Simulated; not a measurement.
# Li2BTeO6, PBE0: a self-consistent calculation at fixed positions

Program: an electronic-structure code (development build), plane waves with its own PAW datasets. The cell is a known structure type with other elements put in, then strained and with its atoms displaced. It was generated, and needn't be a real material.

## Input

Lengths are in Å, energies in eV and positions fractional. Keys for the starting density, mixing and convergence are left out.

```yaml
crystal:
  lattice:
    - [4.888373, -0.101695, 0.006884]
    - [-2.532257, 4.455569, 0.055527]
    - [-2.4674, 1.579856, 4.540724]
  atoms:
    - { symbol: Li, position: [0.279325, 0.72975, 0.883322] }
    - { symbol: Li, position: [0.730958, 0.231003, 0.2643] }
    - { symbol: B, position: [0.002639, 0.026652, 0.960417] }
    - { symbol: Te, position: [0.503934, 0.490135, 0.502695] }
    - { symbol: O, position: [0.119176, 0.298128, 0.220127] }
    - { symbol: O, position: [0.71994, 0.624127, 0.234259] }
    - { symbol: O, position: [0.364164, 0.85571, 0.24993] }
    - { symbol: O, position: [0.2526, 0.393265, 0.737377] }
    - { symbol: O, position: [0.600388, 0.112642, 0.708929] }
    - { symbol: O, position: [0.905498, 0.76879, 0.726953] }
kpoints:
  mp_grid: { grid: [3, 3, 2], shift: [0, 0, 0] }
magnetization:
  spin_polarized: false
scf:
  occupations: { method: fermi_dirac, width: 0.0132 }
hamiltonian:
  pseudopotentials: { kind: paw }
  xc: pbe0
basis:
  ecutwfc: 420
```

## Result

The hybrid ran on the mesh above. Its free energy and density were then corrected to a 5×4×4 mesh, by adding the change that a PBE run showed between the two meshes.

- Free energy: -10944.7786 eV per cell, -1094.4779 eV per atom (its zero depends on the PAW datasets)
- Valence electrons: 61
- k-points at the start of the run: 10
- Spin: not polarised

Electrons near each atom are the smooth valence density's integral over a sphere (radii in Å: Li 1.40, B 1.15, Te 1.40, O 0.95). The spheres may overlap, only waves up to 11 Å⁻¹ are summed, and the values aren't ionic charges.

| Atom | Electrons |
|---|---|
| Li 1 | 4.31 |
| Li 2 | 3.75 |
| B 3 | 2.01 |
| Te 4 | 15.41 |
| O 5 | 5.66 |
| O 6 | 5.73 |
| O 7 | 5.70 |
| O 8 | 5.74 |
| O 9 | 5.74 |
| O 10 | 5.66 |

Long-wave Fourier components of the smooth valence density, as its integral over the cell times exp(-iG·r), in electrons:

| h k l | d, Å | Re | Im |
|---|---|---|---|
| 0 0 1 | 4.523 | -9.74 | -0.24 |
| 0 1 0 | 4.153 | -11.3 | 0.42 |
| 1 -1 -1 | 4.152 | -11.4 | 0.95 |
| 1 0 0 | 4.030 | -10.9 | -1.35 |
| 0 1 1 | 3.738 | 11.0 | 4.01 |
| 1 -1 0 | 3.644 | 10.3 | 1.54 |
| 1 0 -1 | 3.546 | 11.6 | -3.72 |
| 1 -1 -2 | 2.688 | 8.15 | 0.53 |
| 1 0 1 | 2.660 | 10.1 | -1.76 |
| 0 1 -1 | 2.652 | 6.99 | 0.15 |
| 1 -2 -1 | 2.562 | 2.56 | 0.17 |
| 1 1 0 | 2.471 | 1.82 | 1.82 |
| 2 -1 -1 | 2.443 | -2.44 | -0.46 |
| 0 1 2 | 2.338 | -8.25 | 0.18 |

This state isn't known to be the ground state.
